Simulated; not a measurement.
# TeRb2Cl6, a composed functional: a self-consistent calculation at fixed positions

Program: an electronic-structure code (development build), plane waves with its own PAW datasets. The cell is a known structure type with other elements put in, then strained and with its atoms displaced. It was generated, and needn't be a real material.

## Input

Lengths are in Å, energies in eV and positions fractional. Keys for the starting density, mixing and convergence are left out.

```yaml
crystal:
  lattice:
    - [-0.13836, 5.066595, 5.387416]
    - [5.31797, 0.054542, 5.194514]
    - [5.225182, 4.780906, 0.14733]
  atoms:
    - { symbol: Te, position: [0.003161, 0.98444, 0.01959] }
    - { symbol: Rb, position: [0.25106, 0.225965, 0.27754] }
    - { symbol: Rb, position: [0.746188, 0.736413, 0.767695] }
    - { symbol: Cl, position: [0.7498, 0.249136, 0.252] }
    - { symbol: Cl, position: [0.229704, 0.797447, 0.246964] }
    - { symbol: Cl, position: [0.185345, 0.769561, 0.790627] }
    - { symbol: Cl, position: [0.769923, 0.23429, 0.791429] }
    - { symbol: Cl, position: [0.258119, 0.236731, 0.768976] }
    - { symbol: Cl, position: [0.760047, 0.73973, 0.219224] }
kpoints:
  mp_grid: { grid: [3, 3, 3], shift: [0.0, 0.0, 0.0] }
magnetization:
  spin_polarized: false
scf:
  occupations: { method: fermi_dirac }
  lower_state_search: "off"
hamiltonian:
  pseudopotentials: { kind: paw }
  xc: { exchange: r2scan, correlation: pbe }
basis:
  ecutwfc: 500
```

## Result

- Free energy: -20063.2532 eV per cell, -2229.2504 eV per atom (its zero depends on the PAW datasets)
- Energy extrapolated to zero smearing: -20063.2532 eV per cell
- Valence electrons: 76
- k-points at the start of the run: 14
- Spin: not polarised

Electrons near each atom are the smooth valence density's integral over a sphere (radii in Å: Te 1.40, Rb 1.40, Cl 1.28). The spheres may overlap, only waves up to 11 Å⁻¹ are summed, and the values aren't ionic charges.

| Atom | Electrons |
|---|---|
| Te 1 | 14.13 |
| Rb 2 | 7.45 |
| Rb 3 | 7.45 |
| Cl 4 | 6.23 |
| Cl 5 | 6.39 |
| Cl 6 | 6.30 |
| Cl 7 | 6.38 |
| Cl 8 | 6.21 |
| Cl 9 | 6.23 |

Long-wave Fourier components of the smooth valence density, as the integral over the cell of the density times exp(-iG·r), in electrons:

| h k l | d, Å | Re | Im |
|---|---|---|---|
| 1 0 0 | 6.180 | 17.2 | 0.35 |
| 1 1 1 | 5.962 | 12.4 | -0.98 |
| 0 1 0 | 5.868 | 16.8 | 0.92 |
| 0 0 1 | 5.723 | 17.5 | -1.94 |
| 0 1 1 | 5.337 | 10.8 | 0.91 |
| 1 1 0 | 5.208 | 10.5 | -0.38 |
| 1 0 1 | 4.885 | 11.0 | 1.74 |
| 1 0 -1 | 3.739 | 13.0 | 1.81 |
| 1 2 1 | 3.716 | 11.6 | -1.88 |
| 2 1 1 | 3.688 | 12.0 | 3.02 |
| 1 -1 0 | 3.686 | 13.0 | -6.65 |
| 1 1 2 | 3.525 | 11.8 | 1.29 |
| 0 1 -1 | 3.449 | 11.6 | 4.92 |
| 1 -1 -1 | 3.254 | 9.79 | -1.02 |

This state isn't known to be the ground state.
